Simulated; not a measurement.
# F6CdPtCo2ScRh3, PBE +U: a self-consistent calculation at fixed positions

Program: an electronic-structure code (development build), plane waves with its own PAW datasets. The cell is a stack of two films. It was generated, and needn't be a real material.

## Input

Lengths are in Å, energies in eV and positions fractional. Keys for the starting density, mixing and convergence are left out.

```yaml
crystal:
  lattice:
    - [5.275283, 0.061896, -0.049452]
    - [-2.695226, -4.83433, 0.18678]
    - [-0.079487, -0.279971, 8.158954]
  atoms:
    - { symbol: F, position: [0.987214, 0.086715, 0.298478] }
    - { symbol: F, position: [0.360122, 0.929275, 0.11161] }
    - { symbol: F, position: [0.463622, 0.123956, 0.503607] }
    - { symbol: F, position: [0.980221, 0.504413, 0.034048] }
    - { symbol: F, position: [0.513126, 0.545326, 0.244876] }
    - { symbol: F, position: [0.027815, 0.656742, 0.386376] }
    - { symbol: Cd, position: [0.231764, 0.374337, 0.441726] }
    - { symbol: Pt, position: [0.979104, 0.769956, 0.173179] }
    - { symbol: Co, position: [0.412709, 0.958323, 0.916878], spin: 3.0 }
    - { symbol: Co, position: [0.085993, 0.330918, 0.901052], spin: -3.0 }
    - { symbol: Sc, position: [0.761462, 0.617051, 0.884385] }
    - { symbol: Rh, position: [0.766392, 0.14037, 0.720613], spin: 1.0 }
    - { symbol: Rh, position: [0.30524, 0.175538, 0.729178], spin: -1.0 }
    - { symbol: Rh, position: [0.279568, 0.661142, 0.724365], spin: 1.0 }
kpoints:
  mp_grid: { grid: [4, 4, 3], shift: [0.0, 0.0, 0.0] }
magnetization:
  spin_polarized: true
scf:
  occupations: { method: gaussian, width: 0.0673 }
hamiltonian:
  pseudopotentials: { kind: paw }
  xc: pbe
  hubbard:
    projectors: all-electron-ortho-atomic
    sites:
      - { species: Co, l: d, u_eff: 4.66 }
      - { species: Rh, l: d, u_eff: 1.38 }
basis:
  ecutwfc: 420
```

## Result

- Free energy: -57204.0711 eV per cell, -4086.0051 eV per atom (its zero depends on the PAW datasets)
- Energy extrapolated to zero smearing: -57204.0638 eV per cell
- Valence electrons: 176
- k-points at the start of the run: 26
- Spin: collinear
- Total spin moment of the cell: about -0.8 μB

Electrons near each atom are the smooth valence density's integral over a sphere (radii in Å: F 0.96, Cd 1.40, Pt 1.40, Co 1.39, Sc 1.40, Rh 1.40). The spheres may overlap, only waves up to 11 Å⁻¹ are summed, and the values aren't ionic charges. The spin moments are the program's own, from other spheres that don't overlap.

| Atom | Electrons | Spin moment, μB |
|---|---|---|
| F 1 | 6.75 | 0.00 |
| F 2 | 7.01 | 0.06 |
| F 3 | 6.65 | -0.01 |
| F 4 | 6.92 | -0.02 |
| F 5 | 6.69 | -0.01 |
| F 6 | 6.78 | 0.02 |
| Cd 7 | 19.03 | 0.01 |
| Pt 8 | 17.69 | -0.01 |
| Co 9 | 18.50 | 1.84 |
| Co 10 | 17.95 | -1.96 |
| Sc 11 | 9.77 | 0.01 |
| Rh 12 | 16.64 | -0.45 |
| Rh 13 | 16.75 | 0.02 |
| Rh 14 | 16.74 | -0.27 |

Long-wave Fourier components of the smooth valence density, as its integral over the cell times exp(-iG·r), in electrons:

| h k l | d, Å | Re | Im |
|---|---|---|---|
| 0 0 1 | 8.144 | 15.2 | 26.4 |
| 0 1 0 | 4.794 | -1.53 | -10.3 |
| 1 -1 0 | 4.666 | -13.1 | 3.84 |
| 1 0 0 | 4.577 | 13.0 | -39.7 |
| 0 1 1 | 4.259 | 31.4 | 28.9 |
| 1 -1 -1 | 4.136 | -0.43 | 11.5 |
| 0 0 2 | 4.072 | -18.3 | 21.6 |
| 1 0 1 | 4.019 | 15.6 | -9.39 |
| 0 1 -1 | 4.014 | -17.0 | 9.24 |
| 1 -1 1 | 3.966 | -35.4 | -33.4 |
| 1 0 -1 | 3.962 | -1.15 | 27.9 |
| 0 1 2 | 3.213 | 6.54 | -20.6 |
| 1 -1 -2 | 3.145 | 6.13 | -7.36 |
| 1 0 2 | 3.068 | 9.14 | -2.94 |

This state isn't known to be the ground state.
